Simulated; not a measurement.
# ZnO4C4H4, r2SCAN: a self-consistent calculation at fixed positions

Program: an electronic-structure code (development build), plane waves with its own PAW datasets. The cell is strained, with displaced atoms. It was generated, and needn't be a real material.

## Input

Lengths are in Å, energies in eV and positions fractional. Keys for the starting density, mixing and convergence are left out.

```yaml
crystal:
  lattice:
    - [3.904934, 3.029626, -0.030122]
    - [3.928802, -3.059878, 0.056379]
    - [2.029713, 0.077791, -6.061569]
  atoms:
    - { symbol: Zn, position: [0.991751, 0.995437, 0.997008] }
    - { symbol: O, position: [0.815093, 0.204771, 0.750908] }
    - { symbol: O, position: [0.806438, 0.189643, 0.24686] }
    - { symbol: C, position: [0.407575, 0.414554, 0.58631] }
    - { symbol: C, position: [0.597069, 0.600141, 0.413911] }
    - { symbol: H, position: [0.239913, 0.558973, 0.663828] }
    - { symbol: H, position: [0.473505, 0.783014, 0.326323] }
    - { symbol: H, position: [0.290678, 0.310326, 0.510909] }
    - { symbol: H, position: [0.701025, 0.697702, 0.499339] }
    - { symbol: C, position: [0.55637, 0.177045, 0.758351] }
    - { symbol: C, position: [0.802248, 0.448056, 0.243638] }
    - { symbol: O, position: [0.424168, 0.019909, 0.913297] }
    - { symbol: O, position: [0.985062, 0.607202, 0.10563] }
kpoints:
  mp_grid: { grid: [4, 4, 3], shift: [0.0, 0.0, 0.0] }
magnetization:
  spin_polarized: false
scf:
  occupations: { method: fermi_dirac }
  lower_state_search: "off"
hamiltonian:
  pseudopotentials: { kind: paw }
  xc: r2scan
basis:
  ecutwfc: 500
```

## Result

- Free energy: -6669.7916 eV per cell, -513.0609 eV per atom (its zero depends on the PAW datasets)
- Energy extrapolated to zero smearing: -6669.7916 eV per cell
- Valence electrons: 56
- k-points at the start of the run: 26
- Spin: not polarised

Electrons near each atom are the smooth valence density's integral over a sphere (radii in Å: Zn 1.40, O 0.95, C 1.06, H 0.66). The spheres may overlap, only waves up to 11 Å⁻¹ are summed, and the values aren't ionic charges.

| Atom | Electrons |
|---|---|
| Zn 1 | 11.68 |
| O 2 | 5.93 |
| O 3 | 5.96 |
| C 4 | 4.60 |
| C 5 | 4.73 |
| H 6 | 0.93 |
| H 7 | 0.87 |
| H 8 | 0.84 |
| H 9 | 0.87 |
| C 10 | 5.34 |
| C 11 | 5.20 |
| O 12 | 5.98 |
| O 13 | 5.89 |

Long-wave Fourier components of the smooth valence density, as its integral over the cell times exp(-iG·r), in electrons:

| h k l | d, Å | Re | Im |
|---|---|---|---|
| 0 0 1 | 6.066 | 11.8 | -0.32 |
| 0 1 0 | 4.748 | 6.54 | -9.48 |
| 1 0 0 | 4.673 | 6.24 | 11.4 |
| 1 0 1 | 4.171 | 20.4 | -8.37 |
| 0 1 1 | 4.113 | 22.2 | 9.06 |
| 1 1 1 | 3.737 | -4.43 | 1.97 |
| 1 1 0 | 3.718 | 11.1 | 1.14 |
| 0 1 -1 | 3.452 | 8.95 | -5.68 |
| 1 0 -1 | 3.363 | 8.37 | 6.44 |
| 1 -1 0 | 3.044 | -2.41 | -1.16 |
| 0 0 2 | 3.033 | 1.41 | -0.22 |
| 1 0 2 | 2.845 | 3.06 | -18.6 |
| 1 1 2 | 2.826 | 4.74 | 0.74 |
| 1 1 -1 | 2.802 | 5.33 | 1.02 |

This state isn't known to be the ground state.
